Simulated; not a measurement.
# Pb2W7N2V2, r2SCAN: a self-consistent calculation at fixed positions

Program: an electronic-structure code (development build), plane waves with its own PAW datasets. The cell is disordered. It was generated, and needn't be a real material.

## Input

Lengths are in Å, energies in eV and positions fractional. Keys for the starting density, mixing and convergence are left out.

```yaml
crystal:
  lattice:
    - [5.623031, 1.591235, 0.044774]
    - [-0.953458, 6.42492, -0.804031]
    - [-0.845617, 1.369959, 7.892464]
  atoms:
    - { symbol: Pb, position: [0.948583, 0.487607, 0.81703] }
    - { symbol: Pb, position: [0.977127, 0.105614, 0.714633] }
    - { symbol: W, position: [0.429989, 0.214988, 0.487731] }
    - { symbol: W, position: [0.523561, 0.412394, 0.9565] }
    - { symbol: W, position: [0.938437, 0.844964, 0.273983] }
    - { symbol: W, position: [0.611722, 0.848474, 0.726022] }
    - { symbol: W, position: [0.468503, 0.031255, 0.155633] }
    - { symbol: W, position: [0.109543, 0.404405, 0.187117] }
    - { symbol: "N", position: [0.526019, 0.501078, 0.652771] }
    - { symbol: "N", position: [0.033304, 0.38637, 0.527509] }
    - { symbol: V, position: [0.173812, 0.731586, 0.593625] }
    - { symbol: V, position: [0.52964, 0.629285, 0.357398] }
    - { symbol: W, position: [0.182559, 0.789433, 0.960934] }
kpoints:
  mp_grid: { grid: [3, 3, 3], shift: [0.5, 0.5, 0.5] }
magnetization:
  spin_polarized: false
scf:
  occupations: { method: fermi_dirac }
  lower_state_search: "off"
hamiltonian:
  pseudopotentials: { kind: paw }
  xc: r2scan
basis:
  ecutwfc: 500
```

## Result

- Free energy: -103197.5160 eV per cell, -7938.2705 eV per atom (its zero depends on the PAW datasets)
- Energy extrapolated to zero smearing: -103197.2378 eV per cell
- Valence electrons: 162
- k-points at the start of the run: 14
- Spin: not polarised

Electrons near each atom are the smooth valence density's integral over a sphere (radii in Å: Pb 1.40, W 1.40, N 1.02, V 1.40). The spheres may overlap, only waves up to 11 Å⁻¹ are summed, and the values aren't ionic charges.

| Atom | Electrons |
|---|---|
| Pb 1 | 12.28 |
| Pb 2 | 12.18 |
| W 3 | 11.82 |
| W 4 | 11.89 |
| W 5 | 11.90 |
| W 6 | 11.94 |
| W 7 | 11.95 |
| W 8 | 11.83 |
| N 9 | 4.56 |
| N 10 | 4.48 |
| V 11 | 11.82 |
| V 12 | 11.56 |
| W 13 | 12.09 |

Long-wave Fourier components of the smooth valence density, as its integral over the cell times exp(-iG·r), in electrons:

| h k l | d, Å | Re | Im |
|---|---|---|---|
| 0 0 1 | 8.027 | -2.55 | 9.07 |
| 0 1 0 | 6.477 | -8.93 | 13.0 |
| 1 0 0 | 5.788 | -1.25 | -14.4 |
| 0 1 1 | 5.218 | -4.31 | -3.77 |
| 0 1 -1 | 4.880 | -1.70 | 2.08 |
| 1 0 -1 | 4.824 | 10.6 | -10.7 |
| 1 1 0 | 4.624 | -1.02 | 7.67 |
| 1 0 1 | 4.576 | -3.99 | 9.15 |
| 1 -1 0 | 4.063 | -3.42 | -2.23 |
| 1 1 1 | 4.014 | 12.1 | 13.2 |
| 0 0 2 | 4.014 | -13.4 | -6.41 |
| 1 1 -1 | 3.999 | -9.87 | -14.2 |
| 1 -1 -1 | 3.751 | -6.42 | 0.48 |
| 0 1 2 | 3.521 | -16.8 | -24.4 |

This state isn't known to be the ground state.
